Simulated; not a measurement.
# Ru6W2, a composed functional: a self-consistent calculation at fixed positions

Program: an electronic-structure code (development build), plane waves with its own PAW datasets. The cell is a known structure type with other elements put in, at an estimated volume. It was generated, and needn't be a real material.

## Input

Lengths are in Å, energies in eV and positions fractional. Keys for the starting density, mixing and convergence are left out.

```yaml
crystal:
  lattice:
    - [5.411332, 0.0, 0.0]
    - [-2.705666, 4.686355, 0.0]
    - [0.0, 0.0, 4.322371]
  atoms:
    - { symbol: Ru, position: [0.833, 0.666, 0.25] }
    - { symbol: Ru, position: [0.167, 0.833, 0.75] }
    - { symbol: Ru, position: [0.334, 0.167, 0.25] }
    - { symbol: Ru, position: [0.167, 0.334, 0.75] }
    - { symbol: Ru, position: [0.833, 0.167, 0.25] }
    - { symbol: Ru, position: [0.666, 0.833, 0.75] }
    - { symbol: W, position: [0.3333, 0.6667, 0.25] }
    - { symbol: W, position: [0.6666, 0.3333, 0.75] }
kpoints:
  mp_grid: { grid: [4, 4, 4], shift: [0.0, 0.0, 0.0] }
magnetization:
  spin_polarized: false
scf:
  occupations: { method: gaussian, width: 0.1451 }
  lower_state_search: "off"
hamiltonian:
  pseudopotentials: { kind: paw }
  xc: { exchange: { pbe: 0.2, b88: 0.8 }, correlation: lyp }
basis:
  ecutwfc: 420
```

## Result

- Free energy: -56137.5411 eV per cell, -7017.1926 eV per atom (its zero depends on the PAW datasets)
- Energy extrapolated to zero smearing: -56137.4854 eV per cell
- Valence electrons: 124
- k-points at the start of the run: 21
- Spin: not polarised

Electrons near each atom are the smooth valence density's integral over a sphere (radii in Å: Ru 1.40, W 1.40). The spheres may overlap, only waves up to 11 Å⁻¹ are summed, and the values aren't ionic charges.

| Atom | Electrons |
|---|---|
| Ru 1 | 15.58 |
| Ru 2 | 15.58 |
| Ru 3 | 15.58 |
| Ru 4 | 15.58 |
| Ru 5 | 15.58 |
| Ru 6 | 15.58 |
| W 7 | 12.78 |
| W 8 | 12.78 |

Long-wave Fourier components of the smooth valence density, as its integral over the cell times exp(-iG·r), in electrons:

| h k l | d, Å | Re | Im |
|---|---|---|---|
| 0 1 0 | 4.686 | 2.11 | 0.00 |
| 1 0 0 | 4.686 | 2.10 | 0.00 |
| 1 -1 0 | 4.686 | 2.10 | 0.00 |
| 0 1 1 | 3.177 | -4.17 | 0.00 |
| 0 1 -1 | 3.177 | 4.17 | 0.00 |
| 1 0 1 | 3.177 | 4.18 | 0.00 |
| 1 0 -1 | 3.177 | -4.18 | 0.00 |
| 1 -1 1 | 3.177 | -4.18 | 0.00 |
| 1 -1 -1 | 3.177 | 4.18 | 0.00 |
| 1 1 0 | 2.706 | -4.48 | 0.00 |
| 1 -2 0 | 2.706 | -4.48 | 0.00 |
| 2 -1 0 | 2.706 | -4.48 | 0.01 |
| 0 2 0 | 2.343 | -27.2 | 0.00 |
| 2 0 0 | 2.343 | -27.2 | 0.00 |

This state isn't known to be the ground state.
